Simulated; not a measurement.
# FeO, PBEsol +U: a self-consistent calculation at fixed positions

Program: an electronic-structure code (development build), plane waves with its own PAW datasets. The cell is a known structure type with other elements put in, at an estimated volume. It was generated, and needn't be a real material.

## Input

Lengths are in Å, energies in eV and positions fractional. Keys for the starting density, mixing and convergence are left out.

```yaml
crystal:
  lattice:
    - [0.0, 2.16308646, 2.16308646]
    - [2.16308646, 0.0, 2.16308646]
    - [2.16308646, 2.16308646, 0.0]
  atoms:
    - { symbol: Fe, position: [0.0, 0.0, 0.0], spin: 4.0 }
    - { symbol: O, position: [0.5, 0.5, 0.5] }
kpoints:
  mp_grid: { grid: [7, 7, 7], shift: [0.0, 0.0, 0.0] }
magnetization:
  spin_polarized: true
scf:
  occupations: { method: fermi_dirac }
hamiltonian:
  pseudopotentials: { kind: paw }
  xc: pbesol
  hubbard:
    sites: [{ species: Fe, l: d, u_eff: 2.06 }]
    projectors: all-electron-ortho-atomic
basis:
  ecutwfc: 420
```

## Result

- Free energy: -5007.9622 eV per cell, -2503.9811 eV per atom (its zero depends on the PAW datasets)
- Energy extrapolated to zero smearing: -5007.9594 eV per cell
- Valence electrons: 22
- k-points at the start of the run: 172 (the crystal's symmetry wasn't imposed)
- Spin: collinear
- Total spin moment of the cell: about 4.0 μB

Electrons near each atom are the smooth valence density's integral over a sphere (radii in Å: Fe 1.40, O 0.95). The spheres may overlap, only waves up to 11 Å⁻¹ are summed, and the values aren't ionic charges. The spin moments are the program's own, from other spheres that don't overlap.

| Atom | Electrons | Spin moment, μB |
|---|---|---|
| Fe 1 | 15.43 | 3.46 |
| O 2 | 5.70 | 0.26 |

Eigenvalues of the Hubbard occupation matrices (spin up; spin down):

- Fe 1 3d: 0.99 0.99 1.00 1.00 1.00; 0.09 0.09 0.13 0.13 0.88

Long-wave Fourier components of the smooth valence density, as its integral over the cell times exp(-iG·r), in electrons:

| h k l | d, Å | Re | Im |
|---|---|---|---|
| 0 0 1 | 2.498 | 6.14 | 0.00 |
| 0 1 0 | 2.498 | 6.27 | 0.00 |
| 1 0 0 | 2.498 | 6.27 | 0.00 |
| 1 1 1 | 2.498 | 6.27 | 0.00 |
| 0 1 1 | 2.163 | 12.4 | 0.00 |
| 1 0 1 | 2.163 | 12.4 | 0.00 |
| 1 1 0 | 2.163 | 12.4 | 0.00 |
| 0 1 -1 | 1.530 | 7.91 | 0.00 |
| 1 0 -1 | 1.530 | 7.91 | 0.00 |
| 1 1 2 | 1.530 | 7.91 | 0.00 |
| 1 2 1 | 1.530 | 8.15 | 0.00 |
| 1 -1 0 | 1.530 | 8.15 | 0.00 |
| 2 1 1 | 1.530 | 8.15 | 0.00 |
| 1 1 -1 | 1.304 | 3.44 | 0.00 |

This state isn't known to be the ground state.
